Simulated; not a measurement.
# Ag2O4Fe2, r2SCAN +U: a self-consistent calculation at fixed positions

Program: an electronic-structure code (development build), plane waves with its own PAW datasets. The cell matches entry 4331398 of the Crystallography Open Database, at 0.989 times its volume per atom.

## Input

Lengths are in Å, energies in eV and positions fractional. Keys for the starting density, mixing and convergence are left out.

```yaml
crystal:
  lattice:
    - [1.5137842, 0.87398113, 6.17315729]
    - [-3.02756841, 1.74796225, 12.34631459]
    - [0.0, -1.74797221, 6.17315729]
  atoms:
    - { symbol: Ag, position: [0.0, 0.0, 0.0] }
    - { symbol: Ag, position: [0.0, 0.5, 0.0] }
    - { symbol: O, position: [0.1112, 0.0556, 0.1112] }
    - { symbol: O, position: [0.1112, 0.5556, 0.1112] }
    - { symbol: O, position: [0.8888, 0.4444, 0.8888] }
    - { symbol: O, position: [0.8888, 0.9444, 0.8888] }
    - { symbol: Fe, position: [0.5, 0.25, 0.5] }
    - { symbol: Fe, position: [0.5, 0.75, 0.5] }
kpoints:
  mp_grid: { grid: [7, 4, 7], shift: [0.5, 0.5, 0.5] }
magnetization:
  spin_polarized: true
scf:
  occupations: { method: fermi_dirac }
hamiltonian:
  pseudopotentials: { kind: paw }
  xc: r2scan
  hubbard: { projectors: atomic, sites: [{ species: Fe, l: d, u_eff: 2.72 }] }
basis:
  ecutwfc: 500
```

## Result

- Free energy: -26450.1998 eV per cell, -3306.2750 eV per atom (its zero depends on the PAW datasets)
- Energy extrapolated to zero smearing: -26450.1997 eV per cell
- Valence electrons: 94
- k-points at the start of the run: 98 (the crystal's symmetry wasn't imposed)
- Spin: collinear
- Total spin moment of the cell: about 0.0 μB

Electrons near each atom are the smooth valence density's integral over a sphere (radii in Å: Ag 1.40, O 0.95, Fe 1.40). The spheres may overlap, only waves up to 11 Å⁻¹ are summed, and the values aren't ionic charges. The spin moments are the program's own, from other spheres that don't overlap.

| Atom | Electrons | Spin moment, μB |
|---|---|---|
| Ag 1 | 18.18 | 0.00 |
| Ag 2 | 18.18 | 0.00 |
| O 3 | 5.77 | -0.09 |
| O 4 | 5.77 | 0.09 |
| O 5 | 5.77 | -0.09 |
| O 6 | 5.77 | 0.09 |
| Fe 7 | 15.74 | -3.98 |
| Fe 8 | 15.74 | 3.98 |

Long-wave Fourier components of the smooth valence density, as its integral over the cell times exp(-iG·r), in electrons:

| h k l | d, Å | Re | Im |
|---|---|---|---|
| 1 2 1 | 6.173 | -5.99 | 0.00 |
| 2 4 2 | 3.087 | 39.4 | 0.00 |
| 0 0 1 | 2.596 | 14.4 | 0.00 |
| 1 0 0 | 2.596 | 14.4 | 0.00 |
| 0 2 0 | 2.596 | 14.4 | 0.00 |
| 1 2 0 | 2.523 | 44.6 | 0.00 |
| 0 2 1 | 2.523 | 44.6 | 0.00 |
| 1 0 1 | 2.523 | 44.6 | 0.00 |
| 1 2 2 | 2.281 | 25.0 | 0.00 |
| 1 4 1 | 2.281 | 25.0 | 0.00 |
| 2 2 1 | 2.281 | 25.0 | 0.00 |
| 2 4 1 | 2.140 | -11.8 | 0.00 |
| 1 4 2 | 2.140 | -11.8 | 0.00 |
| 2 2 2 | 2.140 | -11.8 | 0.00 |

This state isn't known to be the ground state.
